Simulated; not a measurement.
# Zr2Au4, a composed functional: a self-consistent calculation at fixed positions

Program: an electronic-structure code (development build), plane waves with its own PAW datasets. The cell is a known structure type with other elements put in, at an estimated volume. It was generated, and needn't be a real material.

## Input

Lengths are in Å, energies in eV and positions fractional. Keys for the starting density, mixing and convergence are left out.

```yaml
crystal:
  lattice:
    - [0.0, 3.867217, 3.867217]
    - [3.867217, 0.0, 3.867217]
    - [3.867217, 3.867217, 0.0]
  atoms:
    - { symbol: Zr, position: [0.0, 0.0, 0.0] }
    - { symbol: Zr, position: [0.25, 0.25, 0.25] }
    - { symbol: Au, position: [0.625, 0.625, 0.625] }
    - { symbol: Au, position: [0.125, 0.625, 0.625] }
    - { symbol: Au, position: [0.625, 0.625, 0.125] }
    - { symbol: Au, position: [0.625, 0.125, 0.625] }
kpoints:
  mp_grid: { grid: [2, 2, 2], shift: [0, 0, 0] }
magnetization:
  spin_polarized: false
scf:
  occupations: { method: fermi_dirac }
hamiltonian:
  pseudopotentials: { kind: paw }
  xc:
    exchange: pbe
    correlation: pbe
    exx: { coeff: 0.43, omega: 0.333 }
basis:
  ecutwfc: 420
```

## Result

The hybrid ran on the mesh above. Its free energy and density were then corrected to a 4×4×4 mesh, by adding the change that a PBE run showed between the two meshes.

- Free energy: -60993.3151 eV per cell, -10165.5525 eV per atom (its zero depends on the PAW datasets)
- Valence electrons: 100
- k-points at the start of the run: 3
- Spin: not polarised

Electrons near each atom are the smooth valence density's integral over a sphere (radii in Å: Zr 1.40, Au 1.40). The spheres may overlap, only waves up to 11 Å⁻¹ are summed, and the values aren't ionic charges.

| Atom | Electrons |
|---|---|
| Zr 1 | 9.70 |
| Zr 2 | 9.70 |
| Au 3 | 18.07 |
| Au 4 | 18.07 |
| Au 5 | 18.07 |
| Au 6 | 18.07 |

Long-wave Fourier components of the smooth valence density, as its integral over the cell times exp(-iG·r), in electrons:

| h k l | d, Å | Re | Im |
|---|---|---|---|
| 0 0 1 | 4.465 | -13.1 | 13.1 |
| 0 1 0 | 4.465 | -13.1 | 13.1 |
| 1 0 0 | 4.465 | -13.1 | 13.1 |
| 1 1 1 | 4.465 | -13.1 | -13.1 |
| 0 1 -1 | 2.735 | 10.2 | 0.00 |
| 1 0 -1 | 2.735 | 10.2 | 0.00 |
| 1 1 2 | 2.735 | 10.2 | 0.00 |
| 1 2 1 | 2.735 | 10.2 | 0.00 |
| 1 -1 0 | 2.735 | 10.2 | 0.00 |
| 2 1 1 | 2.735 | 10.2 | 0.00 |
| 0 1 2 | 2.332 | 16.7 | 16.7 |
| 0 2 1 | 2.332 | 16.7 | 16.7 |
| 1 0 2 | 2.332 | 16.7 | 16.7 |
| 1 1 -1 | 2.332 | 16.7 | -16.7 |

This state isn't known to be the ground state.
